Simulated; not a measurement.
# F6MgPd, PBEsol with spin-orbit coupling: a self-consistent calculation at fixed positions

Program: an electronic-structure code (development build), plane waves with its own PAW datasets. The cell is strained, with displaced atoms. It was generated, and needn't be a real material.

## Input

Lengths are in Å, energies in eV and positions fractional. Keys for the starting density, mixing and convergence are left out.

```yaml
crystal:
  lattice:
    - [2.628039, 4.413853, -0.008178]
    - [-2.3864, 4.274343, 0.005497]
    - [-0.092885, -2.897462, 4.597255]
  atoms:
    - { symbol: F, position: [0.23218, 0.674545, 0.796488] }
    - { symbol: F, position: [0.933505, 0.211355, 0.770004] }
    - { symbol: F, position: [0.63014, 0.852033, 0.771594] }
    - { symbol: F, position: [0.716357, 0.396673, 0.271114] }
    - { symbol: F, position: [0.088952, 0.751758, 0.218846] }
    - { symbol: F, position: [0.334622, 0.060907, 0.227568] }
    - { symbol: Mg, position: [0.466716, 0.527206, 0.468227] }
    - { symbol: Pd, position: [0.998838, 0.981942, 0.003983], spin: 1, spin_axis: [-0.01709, -0.53312, 0.84587] }
kpoints:
  mp_grid: { grid: [4, 5, 4], shift: [0.5, 0.5, 0.0] }
magnetization:
  noncollinear: true
  spin_orbit: true
scf:
  occupations: { method: fermi_dirac }
hamiltonian:
  pseudopotentials: { kind: paw_fr }
  xc: pbesol
basis:
  ecutwfc: 420
```

## Result

- Free energy: -13620.9649 eV per cell, -1702.6206 eV per atom (its zero depends on the PAW datasets)
- Energy extrapolated to zero smearing: -13620.9649 eV per cell
- Valence electrons: 70
- k-points at the start of the run: 80
- Spin: spinor wavefunctions, with every site's spin moment under 0.01 μB

Electrons near each atom are the smooth valence density's integral over a sphere (radii in Å: F 0.96, Mg 1.40, Pd 1.40). The spheres may overlap, only waves up to 11 Å⁻¹ are summed, and the values aren't ionic charges.

| Atom | Electrons |
|---|---|
| F 1 | 6.84 |
| F 2 | 6.70 |
| F 3 | 6.74 |
| F 4 | 6.72 |
| F 5 | 6.86 |
| F 6 | 6.85 |
| Mg 7 | 10.04 |
| Pd 8 | 19.45 |

Long-wave Fourier components of the smooth valence density, as its integral over the cell times exp(-iG·r), in electrons:

| h k l | d, Å | Re | Im |
|---|---|---|---|
| 0 0 1 | 4.596 | 11.1 | -2.09 |
| 1 0 0 | 4.226 | 8.95 | -3.07 |
| 1 1 -1 | 4.139 | 6.54 | 5.18 |
| 0 1 0 | 4.055 | 8.92 | 7.42 |
| 1 0 -1 | 3.745 | 25.0 | -3.79 |
| 1 1 0 | 3.672 | 26.0 | -2.89 |
| 0 1 -1 | 3.603 | 24.8 | 0.11 |
| 1 0 1 | 2.718 | 14.5 | 1.07 |
| 1 1 -2 | 2.700 | 11.1 | 0.77 |
| 0 1 1 | 2.680 | 14.6 | 4.83 |
| 2 1 -1 | 2.567 | -1.52 | -4.56 |
| 1 -1 0 | 2.504 | 5.85 | -0.71 |
| 1 2 -1 | 2.447 | 5.37 | -3.78 |
| 1 0 -2 | 2.349 | 3.03 | 2.86 |

This state isn't known to be the ground state.
